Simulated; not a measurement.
# CrF3Rb, PBEsol: a self-consistent calculation at fixed positions

Program: an electronic-structure code (development build), plane waves with its own PAW datasets. The cell is a known structure type with other elements put in, at an estimated volume. It was generated, and needn't be a real material.

## Input

Lengths are in Å, energies in eV and positions fractional. Keys for the starting density, mixing and convergence are left out.

```yaml
crystal:
  lattice:
    - [4.28244528, 0.0, 0.0]
    - [0.0, 4.28244528, 0.0]
    - [0.0, 0.0, 4.28244528]
  atoms:
    - { symbol: Cr, position: [0.0, 0.0, 0.0], spin: 4.0 }
    - { symbol: F, position: [0.5, 0.0, 0.0] }
    - { symbol: F, position: [0.0, 0.5, 0.0] }
    - { symbol: F, position: [0.0, 0.0, 0.5] }
    - { symbol: Rb, position: [0.5, 0.5, 0.5] }
kpoints:
  mp_grid: { grid: [4, 4, 4], shift: [0.5, 0.5, 0.5] }
magnetization:
  spin_polarized: true
scf:
  occupations: { method: fermi_dirac, width: 0.0583 }
hamiltonian:
  pseudopotentials: { kind: paw }
  xc: pbesol
basis:
  ecutwfc: 420
```

## Result

- Free energy: -8971.2269 eV per cell, -1794.2454 eV per atom (its zero depends on the PAW datasets)
- Energy extrapolated to zero smearing: -8971.2236 eV per cell
- Valence electrons: 44
- k-points at the start of the run: 4
- Spin: collinear
- Total spin moment of the cell: about 4.0 μB

Electrons near each atom are the smooth valence density's integral over a sphere (radii in Å: Cr 1.40, F 0.96, Rb 1.40). The spheres may overlap, only waves up to 11 Å⁻¹ are summed, and the values aren't ionic charges. The spin moments are the program's own, from other spheres that don't overlap.

| Atom | Electrons | Spin moment, μB |
|---|---|---|
| Cr 1 | 13.10 | 3.27 |
| F 2 | 6.68 | 0.02 |
| F 3 | 6.68 | 0.02 |
| F 4 | 6.68 | 0.02 |
| Rb 5 | 7.46 | 0.00 |

Long-wave Fourier components of the smooth valence density, as the integral over the cell of the density times exp(-iG·r), in electrons:

| h k l | d, Å | Re | Im |
|---|---|---|---|
| 0 0 1 | 4.282 | 11.5 | 0.00 |
| 0 1 0 | 4.282 | 11.5 | 0.00 |
| 1 0 0 | 4.282 | 11.5 | 0.00 |
| 0 1 1 | 3.028 | 8.09 | 0.00 |
| 0 1 -1 | 3.028 | 8.09 | 0.00 |
| 1 0 1 | 3.028 | 8.09 | 0.00 |
| 1 0 -1 | 3.028 | 8.09 | 0.00 |
| 1 1 0 | 3.028 | 8.09 | 0.00 |
| 1 -1 0 | 3.028 | 8.09 | 0.00 |
| 1 1 1 | 2.473 | -9.41 | 0.00 |
| 1 1 -1 | 2.473 | -9.41 | 0.00 |
| 1 -1 1 | 2.473 | -9.41 | 0.00 |
| 1 -1 -1 | 2.473 | -9.41 | 0.00 |
| 0 0 2 | 2.141 | 22.3 | 0.00 |

This state isn't known to be the ground state.
